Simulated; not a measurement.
# Ge2Pd2, a composed functional: a self-consistent calculation at fixed positions

Program: an electronic-structure code (development build), plane waves with its own PAW datasets. The cell is a known structure type with other elements put in, then strained and with its atoms displaced. It was generated, and needn't be a real material.

## Input

Lengths are in Å, energies in eV and positions fractional. Keys for the starting density, mixing and convergence are left out.

```yaml
crystal:
  lattice:
    - [3.67698, 0.028698, -0.088187]
    - [0.028698, 3.70659, 0.086004]
    - [-0.11217, 0.109393, 4.667188]
  atoms:
    - { symbol: Ge, position: [0.987762, 0.496622, 0.240277], spin: 0.0 }
    - { symbol: Ge, position: [0.485346, 0.003655, 0.755683], spin: 0.0 }
    - { symbol: Pd, position: [0.004177, 0.004889, 0.988876], spin: 1.0 }
    - { symbol: Pd, position: [0.498581, 0.499919, 0.995816], spin: -1.0 }
kpoints:
  mp_grid: { grid: [3, 3, 2], shift: [0, 0, 0] }
magnetization:
  spin_polarized: true
scf:
  occupations: { method: gaussian, width: 0.2385 }
hamiltonian:
  pseudopotentials: { kind: paw }
  xc: { preset: r2scan0, exx: 0.097 }
basis:
  ecutwfc: 500
```

## Result

The hybrid ran on the mesh above. Its free energy and density were then corrected to a 5×5×4 mesh, by adding the change that an r2SCAN run showed between the two meshes.

- Free energy: -22570.4486 eV per cell, -5642.6122 eV per atom (its zero depends on the PAW datasets)
- Valence electrons: 64
- k-points at the start of the run: 10
- Spin: collinear
- Total spin moment of the cell: about -0.7 μB

Electrons near each atom are the smooth valence density's integral over a sphere (radii in Å: Ge 1.40, Pd 1.40). The spheres may overlap, only waves up to 11 Å⁻¹ are summed, and the values aren't ionic charges. The spin moments are the program's own, from other spheres that don't overlap.

| Atom | Electrons | Spin moment, μB |
|---|---|---|
| Ge 1 | 14.20 | -0.07 |
| Ge 2 | 14.35 | -0.07 |
| Pd 3 | 18.50 | -0.07 |
| Pd 4 | 18.54 | -0.07 |

Long-wave Fourier components of the smooth valence density, as its integral over the cell times exp(-iG·r), in electrons:

| h k l | d, Å | Re | Im |
|---|---|---|---|
| 0 0 1 | 4.659 | 30.7 | 1.44 |
| 0 1 0 | 3.703 | -0.01 | -0.89 |
| 1 0 0 | 3.673 | 0.01 | -0.62 |
| 0 1 1 | 2.968 | -0.23 | 19.3 |
| 1 0 -1 | 2.955 | -1.44 | 18.2 |
| 0 1 -1 | 2.835 | -0.30 | -19.5 |
| 1 0 1 | 2.819 | 1.81 | -18.4 |
| 1 1 0 | 2.631 | 2.98 | -2.03 |
| 1 -1 0 | 2.586 | 2.85 | -1.41 |
| 0 0 2 | 2.330 | 1.72 | 1.34 |
| 1 -1 -1 | 2.328 | 16.8 | -0.84 |
| 1 1 -1 | 2.292 | 17.2 | -1.32 |
| 1 1 1 | 2.290 | 16.7 | 0.34 |
| 1 -1 1 | 2.199 | 16.6 | 0.90 |

This state isn't known to be the ground state.
